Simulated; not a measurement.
# S, PBE: a self-consistent calculation at fixed positions

Program: an electronic-structure code (development build), plane waves with its own PAW datasets. The system is an isolated atom, molecule or cluster in a periodic box.

## Input

Lengths are in Å, energies in eV and positions fractional. Keys for the starting density, mixing and convergence are left out.

```yaml
crystal:
  lattice:
    - [10.043871, 0.0, 0.0]
    - [0.0, 11.583654, 0.0]
    - [0.0, 0.0, 8.385902]
  atoms:
    - { symbol: S, position: [0.092435, 0.656422, 0.249619] }
kpoints:
  mp_grid: { grid: [1, 1, 1], shift: [0.0, 0.0, 0.0] }
magnetization:
  spin_polarized: false
scf:
  occupations: { method: fermi_dirac, width: 0.0656 }
  lower_state_search: "off"
hamiltonian:
  pseudopotentials: { kind: paw }
  xc: pbe
basis:
  ecutwfc: 420
```

## Result

- Free energy: -898.2185 eV per cell, -898.2185 eV per atom (its zero depends on the PAW datasets)
- Energy extrapolated to zero smearing: -898.0932 eV per cell
- Valence electrons: 6
- k-points at the start of the run: 1
- Spin: not polarised

Electrons near each atom are the smooth valence density's integral over a sphere (radii in Å: S 1.32). The spheres may overlap, only waves up to 11 Å⁻¹ are summed, and the values aren't ionic charges.

| Atom | Electrons |
|---|---|
| S 1 | 4.69 |

Long-wave Fourier components of the smooth valence density, as its integral over the cell times exp(-iG·r), in electrons:

| h k l | d, Å | Re | Im |
|---|---|---|---|
| 0 1 0 | 11.584 | -3.13 | 4.69 |
| 1 0 0 | 10.044 | 4.62 | -3.03 |
| 0 0 1 | 8.386 | 0.01 | -5.33 |
| 1 1 0 | 7.588 | -0.04 | 5.19 |
| 1 -1 0 | 7.588 | -4.78 | -2.03 |
| 0 1 1 | 6.793 | 4.17 | 2.79 |
| 0 1 -1 | 6.793 | -4.18 | -2.77 |
| 1 0 1 | 6.437 | -2.69 | -4.12 |
| 1 0 -1 | 6.437 | 2.71 | 4.10 |
| 0 2 0 | 5.792 | -1.81 | -4.33 |
| 1 1 1 | 5.627 | 4.63 | 0.04 |
| 1 1 -1 | 5.627 | -4.63 | -0.02 |
| 1 -1 1 | 5.627 | -1.82 | 4.25 |
| 1 -1 -1 | 5.627 | 1.80 | -4.26 |

This state isn't known to be the ground state.
